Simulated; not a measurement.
# Se4I4As4, PBE: a self-consistent calculation at fixed positions

Program: an electronic-structure code (development build), plane waves with its own PAW datasets. The cell is a known structure type with other elements put in, at an estimated volume, with no exact symmetry. It was generated, and needn't be a real material.

## Input

Lengths are in Å, energies in eV and positions fractional. Keys for the starting density, mixing and convergence are left out.

```yaml
crystal:
  lattice:
    - [8.85041096, 0.00378492, 0.05158902]
    - [0.00179375, 4.16585747, 0.02245628]
    - [-0.60367034, 0.05199982, 9.61584489]
  atoms:
    - { symbol: Se, position: [0.100226, 0.081941, 0.229068] }
    - { symbol: Se, position: [0.411781, 0.578657, 0.323483] }
    - { symbol: Se, position: [0.888747, 0.914904, 0.830624] }
    - { symbol: Se, position: [0.583056, 0.476112, 0.649538] }
    - { symbol: I, position: [0.282155, 0.522676, 0.912283] }
    - { symbol: I, position: [0.233303, 0.98202, 0.625749] }
    - { symbol: I, position: [0.735876, 0.426993, 0.071499] }
    - { symbol: I, position: [0.803378, 0.994775, 0.449534] }
    - { symbol: As, position: [0.346438, 0.112939, 0.142242] }
    - { symbol: As, position: [0.128565, 0.641295, 0.364046] }
    - { symbol: As, position: [0.649452, 0.869971, 0.864812] }
    - { symbol: As, position: [0.890188, 0.268621, 0.627386] }
kpoints:
  mp_grid: { grid: [2, 4, 2], shift: [0.0, 0.0, 0.0] }
magnetization:
  spin_polarized: false
scf:
  occupations: { method: fermi_dirac }
hamiltonian:
  pseudopotentials: { kind: paw }
  xc: pbe
basis:
  ecutwfc: 420
```

## Result

- Free energy: -71350.5474 eV per cell, -5945.8790 eV per atom (its zero depends on the PAW datasets)
- Energy extrapolated to zero smearing: -71350.5385 eV per cell
- Valence electrons: 192
- k-points at the start of the run: 12
- Spin: not polarised

Electrons near each atom are the smooth valence density's integral over a sphere (radii in Å: Se 1.40, I 1.40, As 1.40). The spheres may overlap, only waves up to 11 Å⁻¹ are summed, and the values aren't ionic charges.

| Atom | Electrons |
|---|---|
| Se 1 | 15.20 |
| Se 2 | 14.84 |
| Se 3 | 15.22 |
| Se 4 | 14.76 |
| I 5 | 15.03 |
| I 6 | 15.03 |
| I 7 | 15.05 |
| I 8 | 15.32 |
| As 9 | 13.78 |
| As 10 | 13.96 |
| As 11 | 13.97 |
| As 12 | 14.22 |

Long-wave Fourier components of the smooth valence density, as its integral over the cell times exp(-iG·r), in electrons:

| h k l | d, Å | Re | Im |
|---|---|---|---|
| 0 0 1 | 9.619 | -5.73 | 3.90 |
| 1 0 0 | 8.836 | 4.30 | -1.58 |
| 1 0 -1 | 6.700 | 17.6 | 3.25 |
| 1 0 1 | 6.330 | -43.3 | -0.68 |
| 0 0 2 | 4.809 | -13.3 | 1.77 |
| 2 0 0 | 4.418 | -35.1 | 8.65 |
| 1 0 -2 | 4.329 | -3.73 | 13.1 |
| 0 1 0 | 4.166 | 7.58 | 0.74 |
| 1 0 2 | 4.127 | -1.84 | 24.6 |
| 2 0 -1 | 4.104 | -10.6 | 7.40 |
| 2 0 1 | 3.931 | -16.7 | -3.70 |
| 0 1 1 | 3.838 | -11.0 | 4.23 |
| 0 1 -1 | 3.808 | 1.18 | -6.25 |
| 1 1 0 | 3.770 | 34.7 | -2.33 |

This state isn't known to be the ground state.
